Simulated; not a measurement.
# Au2Sb2Se2, HSE06: a self-consistent calculation at fixed positions

Program: an electronic-structure code (development build), plane waves with its own PAW datasets. The cell is a known structure type with other elements put in, at an estimated volume. It was generated, and needn't be a real material.

## Input

Lengths are in Å, energies in eV and positions fractional. Keys for the starting density, mixing and convergence are left out.

```yaml
crystal:
  lattice:
    - [3.220372, 3.956376, 0.0]
    - [3.220372, -3.956376, 0.0]
    - [0.0, 0.0, -6.404656]
  atoms:
    - { symbol: Au, position: [0.0, 0.0, 0.0] }
    - { symbol: Au, position: [0.0, 0.0, 0.5] }
    - { symbol: Sb, position: [0.369, 0.631, 0.75] }
    - { symbol: Sb, position: [0.631, 0.369, 0.25] }
    - { symbol: Se, position: [0.7933, 0.2067, 0.75] }
    - { symbol: Se, position: [0.2067, 0.7933, 0.25] }
kpoints:
  mp_grid: { grid: [2, 2, 2], shift: [0, 0, 0] }
magnetization:
  spin_polarized: false
scf:
  occupations: { method: cold, width: 0.1231 }
hamiltonian:
  pseudopotentials: { kind: paw }
  xc: hse06
basis:
  ecutwfc: 420
```

## Result

The hybrid ran on the mesh above. Its free energy and density were then corrected to a 4×4×3 mesh, by adding the change that a PBE run showed between the two meshes.

- Free energy: -50220.3579 eV per cell, -8370.0597 eV per atom (its zero depends on the PAW datasets)
- Valence electrons: 100
- k-points at the start of the run: 6
- Spin: not polarised

Electrons near each atom are the smooth valence density's integral over a sphere (radii in Å: Au 1.40, Sb 1.40, Se 1.40). The spheres may overlap, only waves up to 11 Å⁻¹ are summed, and the values aren't ionic charges.

| Atom | Electrons |
|---|---|
| Au 1 | 18.07 |
| Au 2 | 18.07 |
| Sb 3 | 12.69 |
| Sb 4 | 12.69 |
| Se 5 | 15.28 |
| Se 6 | 15.28 |

Long-wave Fourier components of the smooth valence density, as its integral over the cell times exp(-iG·r), in electrons:

| h k l | d, Å | Re | Im |
|---|---|---|---|
| 0 1 0 | 4.995 | 22.6 | 0.00 |
| 1 0 0 | 4.995 | 22.6 | 0.00 |
| 1 -1 0 | 3.956 | 5.30 | 0.00 |
| 0 1 1 | 3.939 | 8.62 | 0.00 |
| 0 1 -1 | 3.939 | -8.62 | 0.00 |
| 1 0 1 | 3.939 | -8.62 | 0.00 |
| 1 0 -1 | 3.939 | 8.62 | 0.00 |
| 1 -1 1 | 3.366 | -31.0 | 0.00 |
| 1 -1 -1 | 3.366 | 31.0 | 0.00 |
| 1 1 0 | 3.220 | 65.9 | 0.00 |
| 0 0 2 | 3.202 | -16.1 | 0.00 |
| 0 1 2 | 2.696 | 26.5 | 0.00 |
| 0 1 -2 | 2.696 | 26.5 | 0.00 |
| 1 0 2 | 2.696 | 26.5 | 0.00 |

This state isn't known to be the ground state.
